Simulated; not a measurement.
# Al2CdTe4H8N4Na4, PBE: a self-consistent calculation at fixed positions

Program: an electronic-structure code (development build), plane waves with its own PAW datasets. The cell is a stack of two films. It was generated, and needn't be a real material.

## Input

Lengths are in Å, energies in eV and positions fractional. Keys for the starting density, mixing and convergence are left out.

```yaml
crystal:
  lattice:
    - [6.95808, 0.167469, 0.020613]
    - [2.287344, -5.401838, 0.06794]
    - [0.033533, -0.126362, 12.034515]
  atoms:
    - { symbol: Al, position: [0.307557, 0.989177, 0.47082] }
    - { symbol: Cd, position: [0.489956, 0.393437, 0.21834] }
    - { symbol: Al, position: [0.895739, 0.696647, 0.341504] }
    - { symbol: Te, position: [0.209867, 0.766037, 0.285334] }
    - { symbol: Te, position: [0.785759, 0.498446, 0.154589] }
    - { symbol: Te, position: [0.401634, 0.174292, 0.032368] }
    - { symbol: Te, position: [0.609668, 0.093647, 0.407541] }
    - { symbol: H, position: [0.541706, 0.972279, 0.896517] }
    - { symbol: H, position: [0.769059, 0.772663, 0.877608] }
    - { symbol: H, position: [0.407645, 0.461268, 0.577736] }
    - { symbol: H, position: [0.265188, 0.428892, 0.661575] }
    - { symbol: H, position: [0.328564, 0.355354, 0.934017] }
    - { symbol: H, position: [0.098772, 0.542655, 0.933757] }
    - { symbol: H, position: [0.968701, 0.187917, 0.820697] }
    - { symbol: H, position: [0.090834, 0.211998, 0.734856] }
    - { symbol: "N", position: [0.615736, 0.83093, 0.856828] }
    - { symbol: "N", position: [0.366982, 0.515404, 0.653722] }
    - { symbol: "N", position: [0.754136, 0.811077, 0.546828] }
    - { symbol: "N", position: [0.997249, 0.151643, 0.751919] }
    - { symbol: Na, position: [0.723107, 0.554622, 0.695837] }
    - { symbol: Na, position: [0.276136, 0.760809, 0.809828] }
    - { symbol: Na, position: [0.652386, 0.096793, 0.707839] }
    - { symbol: Na, position: [0.096627, 0.874882, 0.582983] }
kpoints:
  mp_grid: { grid: [3, 4, 2], shift: [0.5, 0.5, 0.0] }
magnetization:
  spin_polarized: false
scf:
  occupations: { method: fermi_dirac }
  lower_state_search: "off"
hamiltonian:
  pseudopotentials: { kind: paw }
  xc: pbe
total_charge: 2
basis:
  ecutwfc: 420
```

## Result

- Free energy: -44857.8622 eV per cell, -1950.3418 eV per atom (its zero depends on the PAW datasets)
- Energy extrapolated to zero smearing: -44857.6777 eV per cell
- Valence electrons: 152
- k-points at the start of the run: 12
- Spin: not polarised

Electrons near each atom are the smooth valence density's integral over a sphere (radii in Å: Al 1.40, Cd 1.40, Te 1.40, H 0.66, N 1.02, Na 1.40). The spheres may overlap, only waves up to 11 Å⁻¹ are summed, and the values aren't ionic charges.

| Atom | Electrons |
|---|---|
| Al 1 | 1.87 |
| Cd 2 | 19.02 |
| Al 3 | 1.93 |
| Te 4 | 14.22 |
| Te 5 | 14.04 |
| Te 6 | 14.15 |
| Te 7 | 14.17 |
| H 8 | 1.16 |
| H 9 | 0.95 |
| H 10 | 1.05 |
| H 11 | 0.98 |
| H 12 | 0.73 |
| H 13 | 0.48 |
| H 14 | 1.32 |
| H 15 | 1.31 |
| N 16 | 5.20 |
| N 17 | 5.23 |
| N 18 | 4.42 |
| N 19 | 5.51 |
| Na 20 | 8.29 |
| Na 21 | 8.28 |
| Na 22 | 8.30 |
| Na 23 | 8.47 |

Long-wave Fourier components of the smooth valence density, as its integral over the cell times exp(-iG·r), in electrons:

| h k l | d, Å | Re | Im |
|---|---|---|---|
| 0 0 1 | 12.032 | -4.45 | -12.4 |
| 1 0 0 | 6.473 | -34.8 | 3.72 |
| 0 0 2 | 6.016 | -33.4 | -15.3 |
| 1 0 -1 | 5.707 | -5.60 | -21.5 |
| 1 0 1 | 5.693 | -12.3 | 7.84 |
| 0 1 0 | 5.454 | -1.57 | 0.04 |
| 1 1 0 | 5.223 | 15.7 | 19.3 |
| 0 1 1 | 5.009 | -26.0 | 4.55 |
| 0 1 -1 | 4.928 | -4.63 | -32.6 |
| 1 1 1 | 4.824 | -1.63 | -21.5 |
| 1 1 -1 | 4.759 | -27.7 | -6.57 |
| 1 0 -2 | 4.413 | -7.47 | 0.04 |
| 1 0 2 | 4.400 | 12.6 | -3.76 |
| 0 1 2 | 4.085 | 14.9 | 18.2 |

This state isn't known to be the ground state.
